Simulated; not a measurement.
# Pb2Ru2S3, a composed functional: a self-consistent calculation at fixed positions

Program: an electronic-structure code (development build), plane waves with its own PAW datasets. The cell is a crystal's, with a point defect. It was generated, and needn't be a real material.

## Input

Lengths are in Å, energies in eV and positions fractional. Keys for the starting density, mixing and convergence are left out.

```yaml
crystal:
  lattice:
    - [-0.0005, 5.301469, 0.017912]
    - [5.728481, -2.651284, 0.005996]
    - [2.674929, 2.629939, -6.052783]
  atoms:
    - { symbol: Pb, position: [0.06251, 0.719492, 0.625482] }
    - { symbol: Pb, position: [0.996895, 0.31592, 0.349181] }
    - { symbol: Ru, position: [0.232903, 0.974484, 0.985448] }
    - { symbol: Ru, position: [0.731628, 0.977541, 0.015135] }
    - { symbol: S, position: [0.281859, 0.228529, 0.700982] }
    - { symbol: S, position: [0.743008, 0.760097, 0.313666] }
    - { symbol: S, position: [0.422004, 0.740623, 0.900793] }
kpoints:
  mp_grid: { grid: [4, 4, 3], shift: [0.0, 0.5, 0.5] }
magnetization:
  spin_polarized: false
scf:
  occupations: { method: methfessel_paxton, width: 0.0143 }
  lower_state_search: "off"
hamiltonian:
  pseudopotentials: { kind: paw }
  xc: { exchange: r2scan, correlation: pbesol }
total_charge: 1
basis:
  ecutwfc: 500
```

## Result

- Free energy: -38400.2008 eV per cell, -5485.7430 eV per atom (its zero depends on the PAW datasets)
- Energy extrapolated to zero smearing: -38400.2008 eV per cell
- Valence electrons: 77
- k-points at the start of the run: 24
- Spin: not polarised

Electrons near each atom are the smooth valence density's integral over a sphere (radii in Å: Pb 1.40, Ru 1.40, S 1.32). The spheres may overlap, only waves up to 11 Å⁻¹ are summed, and the values aren't ionic charges.

| Atom | Electrons |
|---|---|
| Pb 1 | 11.67 |
| Pb 2 | 11.67 |
| Ru 3 | 15.39 |
| Ru 4 | 15.13 |
| S 5 | 5.37 |
| S 6 | 5.32 |
| S 7 | 5.57 |

Long-wave Fourier components of the smooth valence density, as its integral over the cell times exp(-iG·r), in electrons:

| h k l | d, Å | Re | Im |
|---|---|---|---|
| 0 0 1 | 6.069 | 13.5 | 1.82 |
| 0 1 0 | 5.247 | 20.6 | 9.37 |
| 0 1 1 | 5.112 | 19.8 | 7.70 |
| 1 -1 0 | 4.713 | -3.86 | 3.65 |
| 1 0 1 | 4.700 | -1.16 | -3.50 |
| 1 0 0 | 4.172 | 14.0 | -5.26 |
| 1 -1 1 | 4.150 | 16.3 | 2.05 |
| 1 -1 -1 | 3.404 | -10.9 | 4.20 |
| 1 0 2 | 3.383 | -5.04 | -1.80 |
| 0 1 -1 | 3.358 | 31.2 | 2.48 |
| 0 1 2 | 3.253 | 28.7 | 4.85 |
| 1 1 1 | 3.084 | -4.25 | 1.76 |
| 1 -2 0 | 3.082 | -6.64 | 0.32 |
| 0 0 2 | 3.034 | 13.5 | 2.45 |

This state isn't known to be the ground state.
